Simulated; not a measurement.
# Cl2OBr4H8Na2Ga2, PBE: a self-consistent calculation at fixed positions

Program: an electronic-structure code (development build), plane waves with its own PAW datasets. The cell is a stack of two films. It was generated, and needn't be a real material.

## Input

Lengths are in Å, energies in eV and positions fractional. Keys for the starting density, mixing and convergence are left out.

```yaml
crystal:
  lattice:
    - [4.849917, 0.028829, 0.076715]
    - [1.191395, -7.622354, 0.027383]
    - [0.163659, -0.010621, 10.311364]
  atoms:
    - { symbol: Cl, position: [0.35443, 0.444606, 0.307719] }
    - { symbol: Cl, position: [0.574345, 0.944808, 0.45019] }
    - { symbol: O, position: [0.02804, 0.110151, 0.128047] }
    - { symbol: Br, position: [0.164474, 0.825126, 0.204657] }
    - { symbol: Br, position: [0.874178, 0.391048, 0.045474] }
    - { symbol: Br, position: [0.553465, 0.091127, 0.119884] }
    - { symbol: Br, position: [0.967718, 0.198095, 0.372675] }
    - { symbol: H, position: [0.827168, 0.0895, 0.621657] }
    - { symbol: H, position: [0.543971, 0.585613, 0.867033] }
    - { symbol: H, position: [0.874238, 0.575746, 0.625105] }
    - { symbol: H, position: [0.510807, 0.085703, 0.884087] }
    - { symbol: H, position: [0.364185, 0.911186, 0.672283] }
    - { symbol: H, position: [0.026771, 0.389525, 0.831169] }
    - { symbol: H, position: [0.00773, 0.755818, 0.819793] }
    - { symbol: H, position: [0.377002, 0.271871, 0.675825] }
    - { symbol: Na, position: [0.038596, 0.098191, 0.815436] }
    - { symbol: Na, position: [0.323568, 0.594709, 0.688796] }
    - { symbol: Ga, position: [0.490595, 0.093559, 0.619267] }
    - { symbol: Ga, position: [0.869829, 0.572158, 0.886982] }
kpoints:
  mp_grid: { grid: [4, 3, 2], shift: [0.0, 0.0, 0.5] }
magnetization:
  spin_polarized: false
scf:
  occupations: { method: fermi_dirac }
  lower_state_search: "off"
hamiltonian:
  pseudopotentials: { kind: paw }
  xc: pbe
basis:
  ecutwfc: 420
```

## Result

- Free energy: -24514.9694 eV per cell, -1290.2615 eV per atom (its zero depends on the PAW datasets)
- Energy extrapolated to zero smearing: -24514.7545 eV per cell
- Valence electrons: 100
- k-points at the start of the run: 12
- Spin: not polarised

Electrons near each atom are the smooth valence density's integral over a sphere (radii in Å: Cl 1.28, O 0.95, Br 1.40, H 0.66, Na 1.40, Ga 1.40). The spheres may overlap, only waves up to 11 Å⁻¹ are summed, and the values aren't ionic charges.

| Atom | Electrons |
|---|---|
| Cl 1 | 5.96 |
| Cl 2 | 6.23 |
| O 3 | 5.28 |
| Br 4 | 5.80 |
| Br 5 | 6.18 |
| Br 6 | 5.74 |
| Br 7 | 5.76 |
| H 8 | 0.66 |
| H 9 | 0.68 |
| H 10 | 0.50 |
| H 11 | 0.48 |
| H 12 | 0.64 |
| H 13 | 0.66 |
| H 14 | 0.61 |
| H 15 | 0.70 |
| Na 16 | 8.21 |
| Na 17 | 8.21 |
| Ga 18 | 12.61 |
| Ga 19 | 12.54 |

Long-wave Fourier components of the smooth valence density, as its integral over the cell times exp(-iG·r), in electrons:

| h k l | d, Å | Re | Im |
|---|---|---|---|
| 0 0 1 | 10.307 | 4.11 | 9.05 |
| 0 1 0 | 7.629 | 8.41 | -12.8 |
| 0 1 1 | 6.139 | -16.8 | -4.53 |
| 0 1 -1 | 6.125 | -7.47 | 6.95 |
| 0 0 2 | 5.154 | -10.2 | -3.76 |
| 1 0 0 | 4.795 | 3.80 | -1.97 |
| 1 0 1 | 4.400 | 21.6 | 7.19 |
| 1 1 0 | 4.362 | -5.73 | -3.29 |
| 1 0 -1 | 4.297 | 24.5 | 10.4 |
| 0 1 2 | 4.275 | -3.25 | -19.2 |
| 0 1 -2 | 4.266 | 8.07 | 13.3 |
| 1 1 1 | 4.060 | 3.15 | -23.2 |
| 1 1 -1 | 3.975 | 1.50 | -4.76 |
| 0 2 0 | 3.815 | 20.5 | -29.3 |

This state isn't known to be the ground state.
